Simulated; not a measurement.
# BaMg2Si2, PBE: a self-consistent calculation at fixed positions

Program: an electronic-structure code (development build), plane waves with its own PAW datasets. The cell matches entry 7222654 of the Crystallography Open Database, at 1.015 times its volume per atom.

## Input

Lengths are in Å, energies in eV and positions fractional. Keys for the starting density, mixing and convergence are left out.

```yaml
crystal:
  lattice:
    - [0.0, 4.673558, 0.0]
    - [4.673558, 0.0, 0.0]
    - [2.336779, 2.336779, -5.573092]
  atoms:
    - { symbol: Ba, position: [0.0, 0.0, 0.0] }
    - { symbol: Mg, position: [0.75, 0.25, 0.5] }
    - { symbol: Mg, position: [0.25, 0.75, 0.5] }
    - { symbol: Si, position: [0.388, 0.388, 0.224] }
    - { symbol: Si, position: [0.612, 0.612, 0.776] }
kpoints:
  mp_grid: { grid: [4, 4, 3], shift: [0.5, 0.5, 0.5] }
magnetization:
  spin_polarized: false
scf:
  occupations: { method: fermi_dirac }
  lower_state_search: "off"
hamiltonian:
  pseudopotentials: { kind: paw }
  xc: pbe
basis:
  ecutwfc: 420
```

## Result

- Free energy: -11070.5509 eV per cell, -2214.1102 eV per atom (its zero depends on the PAW datasets)
- Energy extrapolated to zero smearing: -11070.5352 eV per cell
- Valence electrons: 38
- k-points at the start of the run: 16
- Spin: not polarised

Electrons near each atom are the smooth valence density's integral over a sphere (radii in Å: Ba 1.40, Mg 1.40, Si 1.40). The spheres may overlap, only waves up to 11 Å⁻¹ are summed, and the values aren't ionic charges.

| Atom | Electrons |
|---|---|
| Ba 1 | 7.39 |
| Mg 2 | 8.95 |
| Mg 3 | 8.95 |
| Si 4 | 3.21 |
| Si 5 | 3.21 |

Long-wave Fourier components of the smooth valence density, as its integral over the cell times exp(-iG·r), in electrons:

| h k l | d, Å | Re | Im |
|---|---|---|---|
| 0 0 1 | 5.573 | -9.61 | 0.00 |
| 0 1 0 | 4.310 | 2.21 | 0.00 |
| 0 1 1 | 4.310 | 2.20 | 0.00 |
| 1 0 0 | 4.310 | 2.21 | 0.00 |
| 1 0 1 | 4.310 | 2.20 | 0.00 |
| 1 1 1 | 3.305 | -8.06 | 0.00 |
| 1 -1 0 | 3.305 | -8.07 | 0.00 |
| 0 1 2 | 2.908 | 4.39 | 0.00 |
| 0 1 -1 | 2.908 | 4.39 | 0.00 |
| 1 0 2 | 2.908 | 4.39 | 0.00 |
| 1 0 -1 | 2.908 | 4.39 | 0.00 |
| 1 1 0 | 2.842 | 17.2 | 0.00 |
| 1 1 2 | 2.842 | 17.2 | 0.00 |
| 1 -1 1 | 2.842 | 17.2 | 0.00 |

This state isn't known to be the ground state.
